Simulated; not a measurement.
# PdLu3N, PBE: a self-consistent calculation at fixed positions

Program: an electronic-structure code (development build), plane waves with its own PAW datasets. The cell is a known structure type with other elements put in, at an estimated volume. It was generated, and needn't be a real material.

## Input

Lengths are in Å, energies in eV and positions fractional. Keys for the starting density, mixing and convergence are left out.

```yaml
crystal:
  lattice:
    - [4.550267, 0.0, 0.0]
    - [0.0, 4.550267, 0.0]
    - [0.0, 0.0, 4.550267]
  atoms:
    - { symbol: Pd, position: [0.0, 0.0, 0.0] }
    - { symbol: Lu, position: [0.5, 0.5, 0.0] }
    - { symbol: Lu, position: [0.0, 0.5, 0.5] }
    - { symbol: Lu, position: [0.5, 0.0, 0.5] }
    - { symbol: "N", position: [0.5, 0.5, 0.5] }
kpoints:
  mp_grid: { grid: [4, 4, 4], shift: [0.5, 0.5, 0.5] }
magnetization:
  spin_polarized: false
scf:
  occupations: { method: fermi_dirac, width: 0.1239 }
  lower_state_search: "off"
hamiltonian:
  pseudopotentials: { kind: paw }
  xc: pbe
basis:
  ecutwfc: 420
```

## Result

- Free energy: -51558.8292 eV per cell, -10311.7658 eV per atom (its zero depends on the PAW datasets)
- Energy extrapolated to zero smearing: -51558.7096 eV per cell
- Valence electrons: 98
- k-points at the start of the run: 4
- Spin: not polarised

Electrons near each atom are the smooth valence density's integral over a sphere (radii in Å: Pd 1.40, Lu 1.40, N 1.02). The spheres may overlap, only waves up to 11 Å⁻¹ are summed, and the values aren't ionic charges.

| Atom | Electrons |
|---|---|
| Pd 1 | 17.20 |
| Lu 2 | 23.06 |
| Lu 3 | 23.06 |
| Lu 4 | 23.06 |
| N 5 | 5.05 |

Long-wave Fourier components of the smooth valence density, as its integral over the cell times exp(-iG·r), in electrons:

| h k l | d, Å | Re | Im |
|---|---|---|---|
| 0 0 1 | 4.550 | -10.2 | 0.00 |
| 0 1 0 | 4.550 | -10.2 | 0.00 |
| 1 0 0 | 4.550 | -10.2 | 0.00 |
| 0 1 1 | 3.217 | -1.91 | 0.00 |
| 0 1 -1 | 3.217 | -1.91 | 0.00 |
| 1 0 1 | 3.217 | -1.91 | 0.00 |
| 1 0 -1 | 3.217 | -1.91 | 0.00 |
| 1 1 0 | 3.217 | -1.91 | 0.00 |
| 1 -1 0 | 3.217 | -1.91 | 0.00 |
| 1 1 1 | 2.627 | 54.5 | 0.00 |
| 1 1 -1 | 2.627 | 54.5 | 0.00 |
| 1 -1 1 | 2.627 | 54.5 | 0.00 |
| 1 -1 -1 | 2.627 | 54.5 | 0.00 |
| 0 0 2 | 2.275 | 53.8 | 0.00 |

This state isn't known to be the ground state.
